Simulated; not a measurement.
# Pd3YbB, PBE: a self-consistent calculation at fixed positions

Program: an electronic-structure code (development build), plane waves with its own PAW datasets. The cell matches entry 1511301 of the Crystallography Open Database, at 1.021 times its volume per atom.

## Input

Lengths are in Å, energies in eV and positions fractional. Keys for the starting density, mixing and convergence are left out.

```yaml
crystal:
  lattice:
    - [4.116764, 0.0, 0.0]
    - [0.0, 4.116764, 0.0]
    - [0.0, 0.0, 4.116764]
  atoms:
    - { symbol: Pd, position: [0.0, 0.5, 0.5] }
    - { symbol: Pd, position: [0.5, 0.0, 0.5] }
    - { symbol: Pd, position: [0.5, 0.5, 0.0] }
    - { symbol: Yb, position: [0.0, 0.0, 0.0] }
    - { symbol: B, position: [0.5, 0.5, 0.5] }
kpoints:
  mp_grid: { grid: [5, 5, 5], shift: [0.0, 0.0, 0.0] }
magnetization:
  spin_polarized: false
scf:
  occupations: { method: fermi_dirac }
  lower_state_search: "off"
hamiltonian:
  pseudopotentials: { kind: paw }
  xc: pbe
basis:
  ecutwfc: 420
```

## Result

- Free energy: -34871.7575 eV per cell, -6974.3515 eV per atom (its zero depends on the PAW datasets)
- Energy extrapolated to zero smearing: -34871.6491 eV per cell
- Valence electrons: 81
- k-points at the start of the run: 10
- Spin: not polarised

Electrons near each atom are the smooth valence density's integral over a sphere (radii in Å: Pd 1.40, Yb 1.40, B 1.15). The spheres may overlap, only waves up to 11 Å⁻¹ are summed, and the values aren't ionic charges.

| Atom | Electrons |
|---|---|
| Pd 1 | 17.70 |
| Pd 2 | 17.70 |
| Pd 3 | 17.70 |
| Yb 4 | 22.24 |
| B 5 | 3.52 |

Long-wave Fourier components of the smooth valence density, as its integral over the cell times exp(-iG·r), in electrons:

| h k l | d, Å | Re | Im |
|---|---|---|---|
| 0 0 1 | 4.117 | 3.08 | 0.00 |
| 0 1 0 | 4.117 | 3.08 | 0.00 |
| 1 0 0 | 4.117 | 3.08 | 0.00 |
| 0 1 1 | 2.911 | 6.07 | 0.00 |
| 0 1 -1 | 2.911 | 6.07 | 0.00 |
| 1 0 1 | 2.911 | 6.07 | 0.00 |
| 1 0 -1 | 2.911 | 6.07 | 0.00 |
| 1 1 0 | 2.911 | 6.07 | 0.00 |
| 1 -1 0 | 2.911 | 6.07 | 0.00 |
| 1 1 1 | 2.377 | 40.9 | 0.00 |
| 1 1 -1 | 2.377 | 40.9 | 0.00 |
| 1 -1 1 | 2.377 | 40.9 | 0.00 |
| 1 -1 -1 | 2.377 | 40.9 | 0.00 |
| 0 0 2 | 2.058 | 35.9 | 0.00 |

This state isn't known to be the ground state.
